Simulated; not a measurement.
# Th2Si2O8, r2SCAN: a self-consistent calculation at fixed positions

Program: an electronic-structure code (development build), plane waves with its own PAW datasets. The cell is a crystal's, with a point defect. It was generated, and needn't be a real material.

## Input

Lengths are in Å, energies in eV and positions fractional. Keys for the starting density, mixing and convergence are left out.

```yaml
crystal:
  lattice:
    - [-3.497878, 3.858088, 3.237925]
    - [3.469084, -3.711845, 3.040341]
    - [3.528657, 3.742625, -3.072844]
  atoms:
    - { symbol: Th, position: [0.883501, 0.115995, 0.748075] }
    - { symbol: Th, position: [0.119715, 0.85984, 0.24222] }
    - { symbol: Si, position: [0.368606, 0.61742, 0.74555] }
    - { symbol: O, position: [0.632969, 0.374124, 0.254123] }
    - { symbol: O, position: [0.293465, 0.205256, 0.082199] }
    - { symbol: O, position: [0.2177, 0.625965, 0.944565] }
    - { symbol: Si, position: [0.6514, 0.215606, 0.44337] }
    - { symbol: O, position: [0.187306, 0.272257, 0.558426] }
    - { symbol: O, position: [0.707359, 0.775017, 0.917051] }
    - { symbol: O, position: [0.774786, 0.736317, 0.414919] }
    - { symbol: O, position: [0.366482, 0.808325, 0.57283] }
    - { symbol: O, position: [0.757604, 0.33906, 0.087469] }
kpoints:
  mp_grid: { grid: [4, 4, 4], shift: [0.0, 0.0, 0.5] }
magnetization:
  spin_polarized: false
scf:
  occupations: { method: gaussian, width: 0.0292 }
  lower_state_search: "off"
hamiltonian:
  pseudopotentials: { kind: paw }
  xc: r2scan
basis:
  ecutwfc: 500
```

## Result

- Free energy: -32316.0060 eV per cell, -2693.0005 eV per atom (its zero depends on the PAW datasets)
- Energy extrapolated to zero smearing: -32316.0056 eV per cell
- Valence electrons: 80
- k-points at the start of the run: 32
- Spin: not polarised

Electrons near each atom are the smooth valence density's integral over a sphere (radii in Å: Th 1.40, Si 1.40, O 0.95). The spheres may overlap, only waves up to 11 Å⁻¹ are summed, and the values aren't ionic charges.

| Atom | Electrons |
|---|---|
| Th 1 | 8.77 |
| Th 2 | 8.61 |
| Si 3 | 6.28 |
| O 4 | 5.82 |
| O 5 | 5.57 |
| O 6 | 5.90 |
| Si 7 | 4.19 |
| O 8 | 5.90 |
| O 9 | 5.78 |
| O 10 | 5.69 |
| O 11 | 5.76 |
| O 12 | 5.77 |

Long-wave Fourier components of the smooth valence density, as its integral over the cell times exp(-iG·r), in electrons:

| h k l | d, Å | Re | Im |
|---|---|---|---|
| 0 0 1 | 5.169 | 2.20 | -3.00 |
| 1 -1 0 | 5.124 | 3.15 | -0.63 |
| 1 0 0 | 4.947 | 2.24 | 0.34 |
| 0 1 -1 | 4.733 | -2.91 | -5.06 |
| 1 0 -1 | 4.693 | -1.08 | -0.49 |
| 0 1 0 | 4.649 | 1.75 | 0.90 |
| 1 -1 1 | 3.797 | -26.9 | -2.99 |
| 1 -1 -1 | 3.499 | 20.1 | -2.13 |
| 1 1 -1 | 3.137 | 2.64 | 7.42 |
| 1 0 1 | 2.999 | 3.53 | 3.25 |
| 2 -1 0 | 2.993 | 6.38 | 6.21 |
| 0 1 -2 | 2.913 | 11.8 | 5.28 |
| 1 -2 1 | 2.886 | 10.1 | -7.22 |
| 2 -1 -1 | 2.859 | -4.49 | -1.13 |

This state isn't known to be the ground state.
